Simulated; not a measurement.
# RhTi2, PBE: a self-consistent calculation at fixed positions

Program: an electronic-structure code (development build), plane waves with its own PAW datasets. The cell is a known structure type with other elements put in, at an estimated volume. It was generated, and needn't be a real material.

## Input

Lengths are in Å, energies in eV and positions fractional. Keys for the starting density, mixing and convergence are left out.

```yaml
crystal:
  lattice:
    - [0.0, 3.07795918, 0.0]
    - [3.07795918, 0.0, 0.0]
    - [1.53897959, 1.53897959, -5.00741203]
  atoms:
    - { symbol: Rh, position: [0.0, 0.0, 0.0], spin: 1, spin_axis: [1.0, 0.0, 0.0] }
    - { symbol: Ti, position: [0.34, 0.34, 0.32], spin: 1, spin_axis: [1.0, 0.0, 0.0] }
    - { symbol: Ti, position: [0.66, 0.66, 0.68], spin: 1, spin_axis: [1.0, 0.0, 0.0] }
kpoints:
  mp_grid: { grid: [6, 6, 4], shift: [0.0, 0.0, 0.5] }
magnetization:
  noncollinear: true
  spin_orbit: false
  spin_spiral: { q: [-0.428, 0.152, 0.252] }
scf:
  occupations: { method: fermi_dirac, width: 0.1481 }
hamiltonian:
  pseudopotentials: { kind: paw }
  xc: pbe
basis:
  ecutwfc: 420
```

## Result

- Free energy: -11404.1531 eV per cell, -3801.3844 eV per atom (its zero depends on the PAW datasets)
- Energy extrapolated to zero smearing: -11404.0747 eV per cell
- Valence electrons: 41
- k-points at the start of the run: 72
- Spin: spinor wavefunctions, with every site's spin moment under 0.01 μB

Electrons near each atom are the smooth valence density's integral over a sphere (radii in Å: Rh 1.40, Ti 1.40). The spheres may overlap, only waves up to 11 Å⁻¹ are summed, and the values aren't ionic charges.

| Atom | Electrons |
|---|---|
| Rh 1 | 16.36 |
| Ti 2 | 11.01 |
| Ti 3 | 11.01 |

Long-wave Fourier components of the smooth valence density, as its integral over the cell times exp(-iG·r), in electrons:

| h k l | d, Å | Re | Im |
|---|---|---|---|
| 0 0 1 | 5.007 | 5.86 | 0.00 |
| 0 1 0 | 2.942 | 2.85 | 0.00 |
| 0 1 1 | 2.942 | 2.85 | 0.00 |
| 1 0 0 | 2.942 | 2.86 | 0.00 |
| 1 0 1 | 2.942 | 2.86 | 0.00 |
| 0 0 2 | 2.504 | 1.10 | 0.00 |
| 0 1 2 | 2.263 | 18.9 | 0.00 |
| 0 1 -1 | 2.263 | 18.9 | 0.00 |
| 1 0 2 | 2.263 | 18.9 | 0.00 |
| 1 0 -1 | 2.263 | 18.9 | 0.00 |
| 1 1 1 | 2.176 | 18.1 | 0.00 |
| 1 -1 0 | 2.176 | 18.1 | 0.00 |
| 1 1 0 | 1.996 | 2.56 | 0.00 |
| 1 1 2 | 1.996 | 2.56 | 0.00 |

This state isn't known to be the ground state.
